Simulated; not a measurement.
# Pd3Tl3Lu3, PBE: a self-consistent calculation at fixed positions

Program: an electronic-structure code (development build), plane waves with its own PAW datasets. The cell is a known structure type with other elements put in, at an estimated volume. It was generated, and needn't be a real material.

## Input

Lengths are in Å, energies in eV and positions fractional. Keys for the starting density, mixing and convergence are left out.

```yaml
crystal:
  lattice:
    - [7.664561, 0.0, 0.0]
    - [-3.832281, 6.637709, 0.0]
    - [0.0, 0.0, 3.703214]
  atoms:
    - { symbol: Pd, position: [0.0, 0.0, 0.5] }
    - { symbol: Pd, position: [0.3333, 0.6667, 0.0] }
    - { symbol: Pd, position: [0.6667, 0.3333, 0.0] }
    - { symbol: Tl, position: [0.245, 0.0, 0.0] }
    - { symbol: Tl, position: [0.755, 0.755, 0.0] }
    - { symbol: Tl, position: [0.0, 0.245, 0.0] }
    - { symbol: Lu, position: [0.585, 0.0, 0.5] }
    - { symbol: Lu, position: [0.415, 0.415, 0.5] }
    - { symbol: Lu, position: [0.0, 0.585, 0.5] }
kpoints:
  mp_grid: { grid: [3, 3, 5], shift: [0.0, 0.0, 0.0] }
magnetization:
  spin_polarized: false
scf:
  occupations: { method: fermi_dirac, width: 0.0242 }
  lower_state_search: "off"
hamiltonian:
  pseudopotentials: { kind: paw }
  xc: pbe
basis:
  ecutwfc: 420
```

## Result

- Free energy: -99452.8027 eV per cell, -11050.3114 eV per atom (its zero depends on the PAW datasets)
- Energy extrapolated to zero smearing: -99452.7894 eV per cell
- Valence electrons: 168
- k-points at the start of the run: 12
- Spin: not polarised

Electrons near each atom are the smooth valence density's integral over a sphere (radii in Å: Pd 1.40, Tl 1.40, Lu 1.40). The spheres may overlap, only waves up to 11 Å⁻¹ are summed, and the values aren't ionic charges.

| Atom | Electrons |
|---|---|
| Pd 1 | 17.65 |
| Pd 2 | 17.36 |
| Pd 3 | 17.36 |
| Tl 4 | 11.52 |
| Tl 5 | 11.52 |
| Tl 6 | 11.52 |
| Lu 7 | 22.82 |
| Lu 8 | 22.82 |
| Lu 9 | 22.82 |

Long-wave Fourier components of the smooth valence density, as its integral over the cell times exp(-iG·r), in electrons:

| h k l | d, Å | Re | Im |
|---|---|---|---|
| 1 0 0 | 6.638 | -4.45 | 0.00 |
| 0 1 0 | 6.638 | -4.45 | 0.00 |
| 1 -1 0 | 6.638 | -4.46 | 0.00 |
| 1 1 0 | 3.832 | 8.95 | 20.0 |
| 2 -1 0 | 3.832 | 8.95 | -20.0 |
| 1 -2 0 | 3.832 | 8.95 | 20.0 |
| 0 0 1 | 3.703 | -18.5 | 0.00 |
| 2 0 0 | 3.319 | 27.9 | 0.00 |
| 0 2 0 | 3.319 | 27.9 | 0.00 |
| 2 -2 0 | 3.319 | 28.0 | 0.00 |
| 0 1 1 | 3.234 | -3.92 | 0.00 |
| 0 1 -1 | 3.234 | -3.92 | 0.00 |
| 1 0 1 | 3.234 | -3.92 | 0.00 |
| 1 0 -1 | 3.234 | -3.92 | 0.00 |

This state isn't known to be the ground state.
